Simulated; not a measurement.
# Pu2O4, r2SCAN: a self-consistent calculation at fixed positions

Program: an electronic-structure code (development build), plane waves with its own PAW datasets. The cell is a known structure type with other elements put in, at an estimated volume. It was generated, and needn't be a real material.

## Input

Lengths are in Å, energies in eV and positions fractional. Keys for the starting density, mixing and convergence are left out.

```yaml
crystal:
  lattice:
    - [2.75135923, 2.75135923, 0.0]
    - [-2.75135923, 2.75135923, 0.0]
    - [0.0, 0.0, 5.50271846]
  symmetry: { detect: false, time_reversal: true }
  atoms:
    - { symbol: Pu, position: [0.0, 0.0, 0.0], spin: 4.0 }
    - { symbol: Pu, position: [0.5, 0.5, 0.5], spin: 4.0 }
    - { symbol: O, position: [0.5, 0.0, 0.25] }
    - { symbol: O, position: [0.0, 0.5, 0.75] }
    - { symbol: O, position: [0.5, 0.0, 0.75] }
    - { symbol: O, position: [0.0, 0.5, 0.25] }
kpoints:
  mp_grid: { grid: [5, 5, 3], shift: [0.5, 0.5, 0.0] }
magnetization:
  spin_polarized: true
scf:
  occupations: { method: gaussian, width: 0.0499 }
hamiltonian:
  pseudopotentials: { kind: paw }
  xc: r2scan
basis:
  ecutwfc: 500
```

## Result

- Free energy: -32442.2041 eV per cell, -5407.0340 eV per atom (its zero depends on the PAW datasets)
- Energy extrapolated to zero smearing: -32442.2041 eV per cell
- Valence electrons: 56
- k-points at the start of the run: 38
- Spin: collinear
- Total spin moment of the cell: about 8.0 μB

Electrons near each atom are the smooth valence density's integral over a sphere (radii in Å: Pu 1.40, O 0.95). The spheres may overlap, only waves up to 11 Å⁻¹ are summed, and the values aren't ionic charges. The spin moments are the program's own, from other spheres that don't overlap.

| Atom | Electrons | Spin moment, μB |
|---|---|---|
| Pu 1 | 13.10 | 3.71 |
| Pu 2 | 13.10 | 3.71 |
| O 3 | 5.72 | -0.03 |
| O 4 | 5.72 | -0.05 |
| O 5 | 5.72 | -0.03 |
| O 6 | 5.72 | -0.05 |

Long-wave Fourier components of the smooth valence density, as the integral over the cell of the density times exp(-iG·r), in electrons:

| h k l | d, Å | Re | Im |
|---|---|---|---|
| 0 1 1 | 3.177 | 15.8 | 0.00 |
| 0 1 -1 | 3.177 | 15.8 | 0.00 |
| 1 0 1 | 3.177 | 15.8 | 0.00 |
| 1 0 -1 | 3.177 | 15.8 | 0.00 |
| 0 0 2 | 2.751 | -4.16 | 0.00 |
| 1 1 0 | 2.751 | -4.17 | 0.00 |
| 1 -1 0 | 2.751 | -4.17 | 0.00 |
| 0 2 0 | 1.946 | 18.1 | 0.00 |
| 1 1 2 | 1.946 | 18.1 | 0.00 |
| 1 1 -2 | 1.946 | 18.1 | 0.00 |
| 1 -1 2 | 1.946 | 18.1 | 0.00 |
| 1 -1 -2 | 1.946 | 18.1 | 0.00 |
| 2 0 0 | 1.946 | 18.1 | 0.00 |
| 0 2 1 | 1.834 | -0.03 | 0.00 |

This state isn't known to be the ground state. An open f shell has many self-consistent states, and a run often ends in a higher one.
